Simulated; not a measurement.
# Pd2SmAl3, PBE: a self-consistent calculation at fixed positions

Program: an electronic-structure code (development build), plane waves with its own PAW datasets. The cell matches entry 1522065 of the Crystallography Open Database, at 1.015 times its volume per atom.

## Input

Lengths are in Å, energies in eV and positions fractional. Keys for the starting density, mixing and convergence are left out.

```yaml
crystal:
  lattice:
    - [2.720298, 4.711693, 0.0]
    - [-2.720298, 4.711693, 0.0]
    - [0.0, 0.0, 4.221043]
  atoms:
    - { symbol: Pd, position: [0.3333, 0.3334, 0.0] }
    - { symbol: Pd, position: [0.6666, 0.6667, 0.0] }
    - { symbol: Sm, position: [0.0, 0.0, 0.0] }
    - { symbol: Al, position: [0.5, 0.5, 0.5] }
    - { symbol: Al, position: [0.5, 0.0, 0.5] }
    - { symbol: Al, position: [0.0, 0.5, 0.5] }
kpoints:
  mp_grid: { grid: [4, 4, 4], shift: [0.0, 0.0, 0.0] }
magnetization:
  spin_polarized: false
scf:
  occupations: { method: fermi_dirac }
  lower_state_search: "off"
hamiltonian:
  pseudopotentials: { kind: paw }
  xc: pbe
basis:
  ecutwfc: 420
```

## Result

- Free energy: -23803.0651 eV per cell, -3967.1775 eV per atom (its zero depends on the PAW datasets)
- Energy extrapolated to zero smearing: -23802.6464 eV per cell
- Valence electrons: 61
- k-points at the start of the run: 21
- Spin: not polarised

Electrons near each atom are the smooth valence density's integral over a sphere (radii in Å: Pd 1.40, Sm 1.40, Al 1.40). The spheres may overlap, only waves up to 11 Å⁻¹ are summed, and the values aren't ionic charges.

| Atom | Electrons |
|---|---|
| Pd 1 | 17.45 |
| Pd 2 | 17.45 |
| Sm 3 | 13.65 |
| Al 4 | 2.28 |
| Al 5 | 2.28 |
| Al 6 | 2.28 |

Long-wave Fourier components of the smooth valence density, as its integral over the cell times exp(-iG·r), in electrons:

| h k l | d, Å | Re | Im |
|---|---|---|---|
| 1 0 0 | 4.712 | -4.51 | 0.00 |
| 0 1 0 | 4.712 | -4.51 | 0.00 |
| 1 1 0 | 4.712 | -4.50 | 0.00 |
| 0 0 1 | 4.221 | 36.0 | 0.00 |
| 1 0 1 | 3.144 | -2.44 | 0.00 |
| 1 0 -1 | 3.144 | -2.44 | 0.00 |
| 0 1 1 | 3.144 | -2.44 | 0.00 |
| 0 1 -1 | 3.144 | -2.44 | 0.00 |
| 1 1 1 | 3.144 | -2.43 | 0.00 |
| 1 1 -1 | 3.144 | -2.43 | 0.00 |
| 1 -1 0 | 2.720 | 28.8 | 0.01 |
| 1 2 0 | 2.720 | 28.8 | -0.01 |
| 2 1 0 | 2.720 | 28.8 | 0.01 |
| 2 0 0 | 2.356 | -2.55 | -0.01 |

This state isn't known to be the ground state.
